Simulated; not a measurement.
# Se2ErNa, a composed functional: a self-consistent calculation at fixed positions

Program: an electronic-structure code (development build), plane waves with its own PAW datasets. The cell is a known structure type with other elements put in, at an estimated volume. It was generated, and needn't be a real material.

## Input

Lengths are in Å, energies in eV and positions fractional. Keys for the starting density, mixing and convergence are left out.

```yaml
crystal:
  lattice:
    - [2.06701, 3.580161, 0.0]
    - [-2.06701, 3.580161, 0.0]
    - [0.0, -2.386774, 6.989735]
  atoms:
    - { symbol: Se, position: [0.258, 0.258, 0.774] }
    - { symbol: Se, position: [0.742, 0.742, 0.226] }
    - { symbol: Er, position: [0.0, 0.0, 0.0] }
    - { symbol: Na, position: [0.5, 0.5, 0.5] }
kpoints:
  mp_grid: { grid: [5, 5, 3], shift: [0.0, 0.0, 0.0] }
magnetization:
  spin_polarized: false
scf:
  occupations: { method: fermi_dirac }
  lower_state_search: "off"
hamiltonian:
  pseudopotentials: { kind: paw }
  xc: { exchange: rpw86, correlation: pbe }
basis:
  ecutwfc: 420
```

## Result

- Free energy: -24660.1888 eV per cell, -6165.0472 eV per atom (its zero depends on the PAW datasets)
- Energy extrapolated to zero smearing: -24659.9075 eV per cell
- Valence electrons: 63
- k-points at the start of the run: 24
- Spin: not polarised

Electrons near each atom are the smooth valence density's integral over a sphere (radii in Å: Se 1.40, Er 1.40, Na 1.40). The spheres may overlap, only waves up to 11 Å⁻¹ are summed, and the values aren't ionic charges.

| Atom | Electrons |
|---|---|
| Se 1 | 15.07 |
| Se 2 | 15.07 |
| Er 3 | 19.95 |
| Na 4 | 8.25 |

Long-wave Fourier components of the smooth valence density, as its integral over the cell times exp(-iG·r), in electrons:

| h k l | d, Å | Re | Im |
|---|---|---|---|
| 0 0 1 | 6.990 | 16.1 | 0.00 |
| 1 1 -1 | 3.529 | 7.63 | 0.00 |
| 0 1 0 | 3.529 | 7.63 | 0.00 |
| 1 0 0 | 3.529 | 7.63 | 0.00 |
| 1 1 0 | 3.388 | -0.93 | 0.00 |
| 0 1 -1 | 3.388 | -0.93 | 0.00 |
| 1 0 -1 | 3.388 | -0.93 | 0.00 |
| 0 1 1 | 2.957 | 42.2 | 0.00 |
| 1 1 -2 | 2.957 | 42.2 | 0.00 |
| 1 0 1 | 2.957 | 42.2 | 0.00 |
| 1 1 1 | 2.723 | 2.09 | 0.00 |
| 0 1 -2 | 2.723 | 2.09 | 0.00 |
| 1 0 -2 | 2.723 | 2.09 | 0.00 |
| 0 0 3 | 2.330 | -1.82 | 0.00 |

This state isn't known to be the ground state.
